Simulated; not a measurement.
# PtI3, r2SCAN: a self-consistent calculation at fixed positions

Program: an electronic-structure code (development build), plane waves with its own PAW datasets. The system is an isolated atom, molecule or cluster in a periodic box.

## Input

Lengths are in Å, energies in eV and positions fractional. Keys for the starting density, mixing and convergence are left out.

```yaml
crystal:
  lattice:
    - [15.016688, 0.0, 0.0]
    - [0.0, 15.016688, 0.0]
    - [0.0, 0.0, 15.016688]
  atoms:
    - { symbol: Pt, position: [0.5, 0.5, 0.5] }
    - { symbol: I, position: [0.675497115, 0.5, 0.572097165] }
    - { symbol: I, position: [0.412251443, 0.65198496, 0.572097165] }
    - { symbol: I, position: [0.412251443, 0.34801504, 0.572097165] }
kpoints:
  mp_grid: { grid: [1, 1, 1], shift: [0.0, 0.0, 0.0] }
magnetization:
  spin_polarized: true
scf:
  occupations: { method: fermi_dirac }
hamiltonian:
  pseudopotentials: { kind: paw }
  xc: r2scan
basis:
  ecutwfc: 500
```

## Result

- Free energy: -35117.7708 eV per cell, -8779.4427 eV per atom (its zero depends on the PAW datasets)
- Energy extrapolated to zero smearing: -35117.6477 eV per cell
- Valence electrons: 69
- k-points at the start of the run: 1
- Spin: collinear
- Total spin moment of the cell: about 1.7 μB

Electrons near each atom are the smooth valence density's integral over a sphere (radii in Å: Pt 1.40, I 1.40). The spheres may overlap, only waves up to 11 Å⁻¹ are summed, and the values aren't ionic charges. The spin moments are the program's own, from other spheres that don't overlap.

| Atom | Electrons | Spin moment, μB |
|---|---|---|
| Pt 1 | 16.49 | 0.84 |
| I 2 | 14.95 | 0.15 |
| I 3 | 14.95 | 0.15 |
| I 4 | 14.95 | 0.15 |

Long-wave Fourier components of the smooth valence density, as its integral over the cell times exp(-iG·r), in electrons:

| h k l | d, Å | Re | Im |
|---|---|---|---|
| 0 0 1 | 15.017 | -62.3 | 21.8 |
| 0 1 0 | 15.017 | -53.3 | 0.00 |
| 1 0 0 | 15.017 | -53.3 | -2.55 |
| 0 1 1 | 10.618 | 48.5 | -15.3 |
| 0 1 -1 | 10.618 | 48.5 | 15.3 |
| 1 0 1 | 10.618 | 49.6 | -13.1 |
| 1 0 -1 | 10.618 | 47.4 | 17.6 |
| 1 1 0 | 10.618 | 40.4 | -4.61 |
| 1 -1 0 | 10.618 | 40.4 | -4.61 |
| 1 1 1 | 8.670 | -35.2 | 14.1 |
| 1 1 -1 | 8.670 | -39.1 | -5.96 |
| 1 -1 1 | 8.670 | -35.2 | 14.1 |
| 1 -1 -1 | 8.670 | -39.1 | -5.96 |
| 0 0 2 | 7.508 | 44.9 | -36.4 |

This state isn't known to be the ground state.
